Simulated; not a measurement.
# O6BrKGe4, PBE: a self-consistent calculation at fixed positions

Program: an electronic-structure code (development build), plane waves with its own PAW datasets. The cell is a crystal's, with a point defect. It was generated, and needn't be a real material.

## Input

Lengths are in Å, energies in eV and positions fractional. Keys for the starting density, mixing and convergence are left out.

```yaml
crystal:
  lattice:
    - [5.148692, -0.123547, -0.131945]
    - [-2.681341, 4.580524, 0.007999]
    - [-0.22309, -0.113185, 8.928382]
  atoms:
    - { symbol: O, position: [0.493423, 0.976316, 0.31129] }
    - { symbol: O, position: [0.534883, 0.530498, 0.305094] }
    - { symbol: O, position: [0.010481, 0.46157, 0.325703] }
    - { symbol: O, position: [0.013767, 0.527821, 0.696954] }
    - { symbol: O, position: [0.498336, 0.47222, 0.689185] }
    - { symbol: O, position: [0.497628, 0.989096, 0.682251] }
    - { symbol: Br, position: [0.006292, 0.016502, 0.50775] }
    - { symbol: K, position: [0.998483, 0.002116, 0.004089] }
    - { symbol: Ge, position: [0.314555, 0.676825, 0.204221] }
    - { symbol: Ge, position: [0.669302, 0.330619, 0.220804] }
    - { symbol: Ge, position: [0.303197, 0.647333, 0.793386] }
    - { symbol: Ge, position: [0.661569, 0.335288, 0.780476] }
kpoints:
  mp_grid: { grid: [4, 4, 2], shift: [0.0, 0.5, 0.5] }
magnetization:
  spin_polarized: false
scf:
  occupations: { method: fermi_dirac, width: 0.0126 }
hamiltonian:
  pseudopotentials: { kind: paw }
  xc: pbe
total_charge: -2
basis:
  ecutwfc: 420
```

## Result

- Free energy: -24884.4313 eV per cell, -2073.7026 eV per atom (its zero depends on the PAW datasets)
- Energy extrapolated to zero smearing: -24884.4292 eV per cell
- Valence electrons: 110
- k-points at the start of the run: 16
- Spin: not polarised

Electrons near each atom are the smooth valence density's integral over a sphere (radii in Å: O 0.95, Br 1.40, K 1.40, Ge 1.40). The spheres may overlap, only waves up to 11 Å⁻¹ are summed, and the values aren't ionic charges.

| Atom | Electrons |
|---|---|
| O 1 | 5.91 |
| O 2 | 5.78 |
| O 3 | 5.83 |
| O 4 | 6.12 |
| O 5 | 5.92 |
| O 6 | 5.75 |
| Br 7 | 5.98 |
| K 8 | 7.85 |
| Ge 9 | 14.72 |
| Ge 10 | 14.62 |
| Ge 11 | 15.11 |
| Ge 12 | 15.29 |

Long-wave Fourier components of the smooth valence density, as its integral over the cell times exp(-iG·r), in electrons:

| h k l | d, Å | Re | Im |
|---|---|---|---|
| 0 0 1 | 8.917 | 0.52 | 0.29 |
| 1 -1 0 | 4.563 | -24.5 | -0.15 |
| 0 1 0 | 4.514 | -22.6 | -0.07 |
| 0 0 2 | 4.459 | -51.4 | -0.47 |
| 1 0 0 | 4.376 | -19.2 | -1.77 |
| 1 -1 -1 | 4.115 | -2.20 | -0.57 |
| 0 1 -1 | 4.072 | -1.18 | 4.03 |
| 1 0 -1 | 4.020 | -0.71 | -2.41 |
| 1 -1 1 | 4.010 | 2.44 | 1.84 |
| 0 1 1 | 3.983 | 0.87 | -0.40 |
| 1 0 1 | 3.842 | 2.52 | -1.34 |
| 1 -1 -2 | 3.241 | 35.5 | 3.03 |
| 0 1 -2 | 3.216 | 32.3 | 2.94 |
| 1 0 -2 | 3.216 | 31.6 | -1.53 |

This state isn't known to be the ground state.
